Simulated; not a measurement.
# Ca2RuO3, r2SCAN: a self-consistent calculation at fixed positions

Program: an electronic-structure code (development build), plane waves with its own PAW datasets. The cell is a known structure type with other elements put in, then strained and with its atoms displaced. It was generated, and needn't be a real material.

## Input

Lengths are in Å, energies in eV and positions fractional. Keys for the starting density, mixing and convergence are left out.

```yaml
crystal:
  lattice:
    - [-0.041231, -0.072988, 3.284519]
    - [-0.054041, -3.675795, 0.084634]
    - [6.172371, 1.961902, -1.761997]
  atoms:
    - { symbol: Ca, position: [0.675394, 0.138041, 0.331267] }
    - { symbol: Ca, position: [0.430349, 0.915499, 0.704848] }
    - { symbol: Ru, position: [0.963985, 0.518978, 0.994469] }
    - { symbol: O, position: [0.790617, 0.305812, 0.673182] }
    - { symbol: O, position: [0.115828, 0.627257, 0.311033] }
    - { symbol: O, position: [0.009183, 0.024086, 0.016825] }
kpoints:
  mp_grid: { grid: [6, 5, 3], shift: [0.0, 0.5, 0.5] }
magnetization:
  spin_polarized: false
scf:
  occupations: { method: fermi_dirac }
  lower_state_search: "off"
hamiltonian:
  pseudopotentials: { kind: paw }
  xc: r2scan
basis:
  ecutwfc: 500
```

## Result

- Free energy: -11244.3154 eV per cell, -1874.0526 eV per atom (its zero depends on the PAW datasets)
- Energy extrapolated to zero smearing: -11244.2685 eV per cell
- Valence electrons: 54
- k-points at the start of the run: 46
- Spin: not polarised

Electrons near each atom are the smooth valence density's integral over a sphere (radii in Å: Ca 1.40, Ru 1.40, O 0.95). The spheres may overlap, only waves up to 11 Å⁻¹ are summed, and the values aren't ionic charges.

| Atom | Electrons |
|---|---|
| Ca 1 | 8.74 |
| Ca 2 | 8.91 |
| Ru 3 | 16.12 |
| O 4 | 5.84 |
| O 5 | 5.76 |
| O 6 | 5.90 |

Long-wave Fourier components of the smooth valence density, as its integral over the cell times exp(-iG·r), in electrons:

| h k l | d, Å | Re | Im |
|---|---|---|---|
| 0 0 1 | 6.121 | 8.35 | 0.38 |
| 0 1 -1 | 3.545 | -7.63 | 0.39 |
| 0 1 0 | 3.490 | -1.62 | -2.17 |
| 1 0 -1 | 3.189 | 15.2 | 4.38 |
| 1 0 0 | 3.150 | 10.8 | 6.16 |
| 0 0 2 | 3.061 | 0.43 | 1.03 |
| 0 1 -2 | 2.769 | -6.57 | 2.33 |
| 0 1 1 | 2.692 | -5.34 | 4.39 |
| 1 0 -2 | 2.588 | 14.0 | -0.72 |
| 1 0 1 | 2.527 | 12.0 | -5.11 |
| 1 1 -1 | 2.503 | -18.9 | -1.31 |
| 1 -1 0 | 2.394 | -19.8 | -1.31 |
| 1 1 -2 | 2.348 | 5.82 | -0.94 |
| 1 1 0 | 2.287 | -1.35 | 0.49 |

This state isn't known to be the ground state.
